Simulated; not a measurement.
# HfBa2H, PBE: a self-consistent calculation at fixed positions

Program: an electronic-structure code (development build), plane waves with its own PAW datasets. The cell is a known structure type with other elements put in, then strained and with its atoms displaced. It was generated, and needn't be a real material.

## Input

Lengths are in Å, energies in eV and positions fractional. Keys for the starting density, mixing and convergence are left out.

```yaml
crystal:
  lattice:
    - [4.19526, 0.007115, -0.007893]
    - [-2.091468, 3.64172, -0.010595]
    - [-0.0175, -2.458672, 7.07356]
  atoms:
    - { symbol: Hf, position: [0.461412, 0.02855, 0.490043] }
    - { symbol: Ba, position: [0.258499, 0.499893, 0.724268] }
    - { symbol: Ba, position: [0.750048, 0.517931, 0.268573] }
    - { symbol: H, position: [0.01127, 0.025778, 0.002042] }
kpoints:
  mp_grid: { grid: [5, 5, 3], shift: [0.5, 0.5, 0.5] }
magnetization:
  spin_polarized: false
scf:
  occupations: { method: gaussian, width: 0.056 }
  lower_state_search: "off"
hamiltonian:
  pseudopotentials: { kind: paw }
  xc: pbe
basis:
  ecutwfc: 420
```

## Result

- Free energy: -27631.3779 eV per cell, -6907.8445 eV per atom (its zero depends on the PAW datasets)
- Energy extrapolated to zero smearing: -27631.3752 eV per cell
- Valence electrons: 47
- k-points at the start of the run: 38
- Spin: not polarised

Electrons near each atom are the smooth valence density's integral over a sphere (radii in Å: Hf 1.40, Ba 1.40, H 0.66). The spheres may overlap, only waves up to 11 Å⁻¹ are summed, and the values aren't ionic charges.

| Atom | Electrons |
|---|---|
| Hf 1 | 24.31 |
| Ba 2 | 7.59 |
| Ba 3 | 7.61 |
| H 4 | 0.57 |

Long-wave Fourier components of the smooth valence density, as its integral over the cell times exp(-iG·r), in electrons:

| h k l | d, Å | Re | Im |
|---|---|---|---|
| 0 0 1 | 7.064 | -25.2 | -1.57 |
| 0 1 -1 | 3.597 | -17.1 | 4.46 |
| 1 0 0 | 3.584 | -18.1 | -4.72 |
| 1 -1 0 | 3.578 | -15.9 | -7.82 |
| 0 0 2 | 3.532 | 11.3 | 1.97 |
| 1 0 -1 | 3.451 | 11.0 | 3.77 |
| 0 1 0 | 3.438 | 10.9 | -3.04 |
| 1 -1 1 | 3.436 | 9.06 | 8.45 |
| 0 1 -2 | 3.014 | 24.0 | -5.99 |
| 1 -1 -1 | 2.994 | 23.5 | 6.21 |
| 1 0 1 | 2.991 | 24.0 | 5.08 |
| 1 0 -2 | 2.772 | -13.9 | -2.06 |
| 1 -1 2 | 2.758 | -12.2 | -8.37 |
| 0 1 1 | 2.753 | -14.5 | 1.74 |

This state isn't known to be the ground state.
